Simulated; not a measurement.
# Hg2CuHf, a composed functional: a self-consistent calculation at fixed positions

Program: an electronic-structure code (development build), plane waves with its own PAW datasets. The cell is strained, with displaced atoms. It was generated, and needn't be a real material.

## Input

Lengths are in Å, energies in eV and positions fractional. Keys for the starting density, mixing and convergence are left out.

```yaml
crystal:
  lattice:
    - [-0.035924, 3.345637, 3.29118]
    - [3.436822, -0.085636, 3.340891]
    - [3.482374, 3.4409, -0.131187]
  atoms:
    - { symbol: Hg, position: [0.070994, 0.962333, 0.046877] }
    - { symbol: Hg, position: [0.732635, 0.844823, 0.730226] }
    - { symbol: Cu, position: [0.472183, 0.480927, 0.525279] }
    - { symbol: Hf, position: [0.218008, 0.275685, 0.26629] }
kpoints:
  mp_grid: { grid: [3, 3, 3], shift: [0, 0, 0] }
magnetization:
  spin_polarized: false
scf:
  occupations: { method: gaussian, width: 0.2344 }
hamiltonian:
  pseudopotentials: { kind: paw }
  xc:
    exchange: pbe
    correlation: pbe
    exx: [{ coeff: 0.398, omega: 0.868 }, { coeff: 0.051 }]
basis:
  ecutwfc: 420
```

## Result

The hybrid ran on the mesh above. Its free energy and density were then corrected to a 5×5×5 mesh, by adding the change that a PBE run showed between the two meshes.

- Free energy: -49978.7689 eV per cell, -12494.6922 eV per atom (its zero depends on the PAW datasets)
- Valence electrons: 85
- k-points at the start of the run: 14
- Spin: not polarised

Electrons near each atom are the smooth valence density's integral over a sphere (radii in Å: Hg 1.40, Cu 1.40, Hf 1.40). The spheres may overlap, only waves up to 11 Å⁻¹ are summed, and the values aren't ionic charges.

| Atom | Electrons |
|---|---|
| Hg 1 | 18.87 |
| Hg 2 | 18.72 |
| Cu 3 | 18.48 |
| Hf 4 | 23.76 |

Long-wave Fourier components of the smooth valence density, as its integral over the cell times exp(-iG·r), in electrons:

| h k l | d, Å | Re | Im |
|---|---|---|---|
| 0 0 1 | 4.067 | -5.47 | -6.92 |
| 0 1 0 | 3.996 | 3.80 | -5.78 |
| 1 0 0 | 3.917 | -0.01 | -13.9 |
| 1 1 1 | 3.862 | -6.98 | -3.46 |
| 0 1 1 | 3.477 | -1.17 | 9.86 |
| 1 0 1 | 3.432 | -6.40 | -14.2 |
| 1 1 0 | 3.377 | -2.51 | 7.27 |
| 0 1 -1 | 2.474 | 44.3 | 1.19 |
| 1 0 -1 | 2.452 | 47.0 | 7.05 |
| 1 1 2 | 2.445 | 44.7 | -12.4 |
| 1 -1 0 | 2.440 | 42.5 | 6.15 |
| 1 2 1 | 2.394 | 41.9 | -10.7 |
| 2 1 1 | 2.346 | 41.3 | -4.41 |
| 0 1 2 | 2.114 | -2.03 | 3.58 |

This state isn't known to be the ground state.
